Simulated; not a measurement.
# Ge2ZnI5Te, PBE: a self-consistent calculation at fixed positions

Program: an electronic-structure code (development build), plane waves with its own PAW datasets. The cell is a crystal's, with a point defect. It was generated, and needn't be a real material.

## Input

Lengths are in Å, energies in eV and positions fractional. Keys for the starting density, mixing and convergence are left out.

```yaml
crystal:
  lattice:
    - [0.057942, 6.141399, 0.090889]
    - [5.487105, -3.01736, -0.045317]
    - [1.431537, -0.139324, -10.192986]
  atoms:
    - { symbol: Ge, position: [0.159075, 0.332377, 0.747639] }
    - { symbol: Ge, position: [0.846759, 0.673515, 0.22267] }
    - { symbol: Zn, position: [0.954895, 0.979275, 0.011937] }
    - { symbol: I, position: [0.515832, 0.992146, 0.715026] }
    - { symbol: I, position: [0.553073, 0.067855, 0.277358] }
    - { symbol: I, position: [0.304477, 0.572031, 0.070965] }
    - { symbol: I, position: [0.733768, 0.405299, 0.92421] }
    - { symbol: Te, position: [0.172996, 0.36558, 0.413853] }
    - { symbol: I, position: [0.770923, 0.609317, 0.575361] }
kpoints:
  mp_grid: { grid: [4, 4, 2], shift: [0.0, 0.5, 0.0] }
magnetization:
  spin_polarized: false
scf:
  occupations: { method: fermi_dirac }
  lower_state_search: "off"
hamiltonian:
  pseudopotentials: { kind: paw }
  xc: pbe
basis:
  ecutwfc: 420
```

## Result

- Free energy: -56449.9312 eV per cell, -6272.2146 eV per atom (its zero depends on the PAW datasets)
- Energy extrapolated to zero smearing: -56449.7743 eV per cell
- Valence electrons: 141
- k-points at the start of the run: 16
- Spin: not polarised

Electrons near each atom are the smooth valence density's integral over a sphere (radii in Å: Ge 1.40, Zn 1.40, I 1.40, Te 1.40). The spheres may overlap, only waves up to 11 Å⁻¹ are summed, and the values aren't ionic charges.

| Atom | Electrons |
|---|---|
| Ge 1 | 12.17 |
| Ge 2 | 12.28 |
| Zn 3 | 10.89 |
| I 4 | 14.96 |
| I 5 | 14.94 |
| I 6 | 14.97 |
| I 7 | 14.98 |
| Te 8 | 13.77 |
| I 9 | 14.95 |

Long-wave Fourier components of the smooth valence density, as its integral over the cell times exp(-iG·r), in electrons:

| h k l | d, Å | Re | Im |
|---|---|---|---|
| 0 0 1 | 10.190 | 8.82 | -0.82 |
| 0 1 0 | 5.461 | -18.2 | -6.17 |
| 1 0 0 | 5.405 | -2.40 | 11.9 |
| 1 -1 0 | 5.299 | -2.84 | 4.21 |
| 0 1 1 | 5.120 | 11.0 | 2.60 |
| 0 0 2 | 5.095 | -7.29 | -6.51 |
| 1 -1 -1 | 4.892 | -0.30 | 2.95 |
| 1 0 1 | 4.862 | 2.76 | -0.83 |
| 1 0 -1 | 4.692 | 5.02 | 3.99 |
| 0 1 -1 | 4.556 | -11.5 | 3.50 |
| 1 -1 1 | 4.532 | -2.03 | -0.66 |
| 0 1 2 | 4.015 | 4.49 | 6.09 |
| 1 -1 -2 | 3.857 | 24.2 | 8.14 |
| 1 0 2 | 3.789 | 21.1 | 3.75 |

This state isn't known to be the ground state.
